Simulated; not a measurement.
# ZnRb, PBE: a self-consistent calculation at fixed positions

Program: an electronic-structure code (development build), plane waves with its own PAW datasets. The cell is a known structure type with other elements put in, at an estimated volume. It was generated, and needn't be a real material.

## Input

Lengths are in Å, energies in eV and positions fractional. Keys for the starting density, mixing and convergence are left out.

```yaml
crystal:
  lattice:
    - [3.842692, 0.0, 0.0]
    - [0.0, 3.842692, 0.0]
    - [0.0, 0.0, 3.842692]
  atoms:
    - { symbol: Zn, position: [0.5, 0.5, 0.5] }
    - { symbol: Rb, position: [0.0, 0.0, 0.0] }
kpoints:
  mp_grid: { grid: [5, 5, 5], shift: [0.5, 0.5, 0.5] }
magnetization:
  spin_polarized: false
scf:
  occupations: { method: fermi_dirac }
  lower_state_search: "off"
hamiltonian:
  pseudopotentials: { kind: paw }
  xc: pbe
basis:
  ecutwfc: 420
```

## Result

- Free energy: -6585.4509 eV per cell, -3292.7255 eV per atom (its zero depends on the PAW datasets)
- Energy extrapolated to zero smearing: -6585.4216 eV per cell
- Valence electrons: 21
- k-points at the start of the run: 10
- Spin: not polarised

Electrons near each atom are the smooth valence density's integral over a sphere (radii in Å: Zn 1.40, Rb 1.40). The spheres may overlap, only waves up to 11 Å⁻¹ are summed, and the values aren't ionic charges.

| Atom | Electrons |
|---|---|
| Zn 1 | 11.05 |
| Rb 2 | 7.47 |

Long-wave Fourier components of the smooth valence density, as its integral over the cell times exp(-iG·r), in electrons:

| h k l | d, Å | Re | Im |
|---|---|---|---|
| 0 0 1 | 3.843 | -4.13 | 0.00 |
| 0 1 0 | 3.843 | -4.13 | 0.00 |
| 1 0 0 | 3.843 | -4.13 | 0.00 |
| 0 1 1 | 2.717 | 11.5 | 0.00 |
| 0 1 -1 | 2.717 | 11.5 | 0.00 |
| 1 0 1 | 2.717 | 11.5 | 0.00 |
| 1 0 -1 | 2.717 | 11.5 | 0.00 |
| 1 1 0 | 2.717 | 11.5 | 0.00 |
| 1 -1 0 | 2.717 | 11.5 | 0.00 |
| 1 1 1 | 2.219 | -4.43 | 0.00 |
| 1 1 -1 | 2.219 | -4.43 | 0.00 |
| 1 -1 1 | 2.219 | -4.43 | 0.00 |
| 1 -1 -1 | 2.219 | -4.43 | 0.00 |
| 0 0 2 | 1.921 | 7.80 | 0.00 |

This state isn't known to be the ground state.
